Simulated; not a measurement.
# Mg2Ge2Ba, a composed functional: a self-consistent calculation at fixed positions

Program: an electronic-structure code (development build), plane waves with its own PAW datasets. The cell matches entry 7222655 of the Crystallography Open Database, at 1.003 times its volume per atom.

## Input

Lengths are in Å, energies in eV and positions fractional. Keys for the starting density, mixing and convergence are left out.

```yaml
crystal:
  lattice:
    - [0.0, 4.675288, 0.0]
    - [4.675288, 0.0, 0.0]
    - [2.337644, 2.337644, -5.671414]
  atoms:
    - { symbol: Mg, position: [0.75, 0.25, 0.5] }
    - { symbol: Mg, position: [0.25, 0.75, 0.5] }
    - { symbol: Ge, position: [0.386, 0.386, 0.228] }
    - { symbol: Ge, position: [0.614, 0.614, 0.772] }
    - { symbol: Ba, position: [0.0, 0.0, 0.0] }
kpoints:
  mp_grid: { grid: [4, 4, 3], shift: [0.0, 0.0, 0.0] }
magnetization:
  spin_polarized: false
scf:
  occupations: { method: fermi_dirac }
  lower_state_search: "off"
hamiltonian:
  pseudopotentials: { kind: paw }
  xc: { exchange: rpbe, correlation: pbe }
basis:
  ecutwfc: 420
```

## Result

- Free energy: -18416.1207 eV per cell, -3683.2241 eV per atom (its zero depends on the PAW datasets)
- Energy extrapolated to zero smearing: -18416.0896 eV per cell
- Valence electrons: 58
- k-points at the start of the run: 17
- Spin: not polarised

Electrons near each atom are the smooth valence density's integral over a sphere (radii in Å: Mg 1.40, Ge 1.40, Ba 1.40). The spheres may overlap, only waves up to 11 Å⁻¹ are summed, and the values aren't ionic charges.

| Atom | Electrons |
|---|---|
| Mg 1 | 8.96 |
| Mg 2 | 8.96 |
| Ge 3 | 12.98 |
| Ge 4 | 12.98 |
| Ba 5 | 7.39 |

Long-wave Fourier components of the smooth valence density, as its integral over the cell times exp(-iG·r), in electrons:

| h k l | d, Å | Re | Im |
|---|---|---|---|
| 0 0 1 | 5.671 | -7.09 | 0.00 |
| 0 1 0 | 4.322 | -11.7 | 0.00 |
| 0 1 1 | 4.322 | -11.7 | 0.00 |
| 1 0 0 | 4.322 | -11.7 | 0.00 |
| 1 0 1 | 4.322 | -11.7 | 0.00 |
| 1 1 1 | 3.306 | 9.62 | 0.00 |
| 1 -1 0 | 3.306 | 9.62 | 0.00 |
| 0 1 2 | 2.940 | 13.9 | 0.00 |
| 0 1 -1 | 2.940 | 13.9 | 0.00 |
| 1 0 2 | 2.940 | 13.9 | 0.00 |
| 1 0 -1 | 2.940 | 13.9 | 0.00 |
| 1 1 0 | 2.856 | 19.5 | 0.00 |
| 1 1 2 | 2.856 | 19.5 | 0.00 |
| 1 -1 1 | 2.856 | 19.5 | 0.00 |

This state isn't known to be the ground state.
